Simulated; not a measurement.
# K2Sb2Mn2, PBE: a self-consistent calculation at fixed positions

Program: an electronic-structure code (development build), plane waves with its own PAW datasets. The cell matches entry 1521901 of the Crystallography Open Database, at 0.995 times its volume per atom.

## Input

Lengths are in Å, energies in eV and positions fractional. Keys for the starting density, mixing and convergence are left out.

```yaml
crystal:
  lattice:
    - [4.621338, 0.0, 0.0]
    - [0.0, 4.621338, 0.0]
    - [0.0, 0.0, 8.107558]
  atoms:
    - { symbol: K, position: [0.0, 0.5, 0.656] }
    - { symbol: K, position: [0.5, 0.0, 0.344] }
    - { symbol: Sb, position: [0.0, 0.5, 0.196] }
    - { symbol: Sb, position: [0.5, 0.0, 0.804] }
    - { symbol: Mn, position: [0.0, 0.0, 0.0] }
    - { symbol: Mn, position: [0.5, 0.5, 0.0] }
kpoints:
  mp_grid: { grid: [4, 4, 3], shift: [0.5, 0.5, 0.5] }
magnetization:
  spin_polarized: false
scf:
  occupations: { method: fermi_dirac }
  lower_state_search: "off"
hamiltonian:
  pseudopotentials: { kind: paw }
  xc: pbe
basis:
  ecutwfc: 420
```

## Result

- Free energy: -23840.4722 eV per cell, -3973.4120 eV per atom (its zero depends on the PAW datasets)
- Energy extrapolated to zero smearing: -23840.2769 eV per cell
- Valence electrons: 78
- k-points at the start of the run: 6
- Spin: not polarised

Electrons near each atom are the smooth valence density's integral over a sphere (radii in Å: K 1.40, Sb 1.40, Mn 1.40). The spheres may overlap, only waves up to 11 Å⁻¹ are summed, and the values aren't ionic charges.

| Atom | Electrons |
|---|---|
| K 1 | 7.86 |
| K 2 | 7.86 |
| Sb 3 | 13.15 |
| Sb 4 | 13.15 |
| Mn 5 | 14.10 |
| Mn 6 | 14.10 |

Long-wave Fourier components of the smooth valence density, as its integral over the cell times exp(-iG·r), in electrons:

| h k l | d, Å | Re | Im |
|---|---|---|---|
| 0 0 1 | 8.108 | 28.7 | 0.00 |
| 0 0 2 | 4.054 | 2.06 | 0.00 |
| 0 1 1 | 4.015 | 0.00 | 10.2 |
| 0 1 -1 | 4.015 | 0.00 | -10.2 |
| 1 0 1 | 4.015 | 0.00 | -10.2 |
| 1 0 -1 | 4.015 | 0.00 | 10.2 |
| 1 1 0 | 3.268 | -8.12 | 0.00 |
| 1 -1 0 | 3.268 | -8.12 | 0.00 |
| 0 1 2 | 3.047 | 0.00 | 20.6 |
| 0 1 -2 | 3.047 | 0.00 | -20.6 |
| 1 0 2 | 3.047 | 0.00 | -20.6 |
| 1 0 -2 | 3.047 | 0.00 | 20.6 |
| 1 1 1 | 3.031 | 20.7 | 0.00 |
| 1 1 -1 | 3.031 | 20.7 | 0.00 |

This state isn't known to be the ground state.
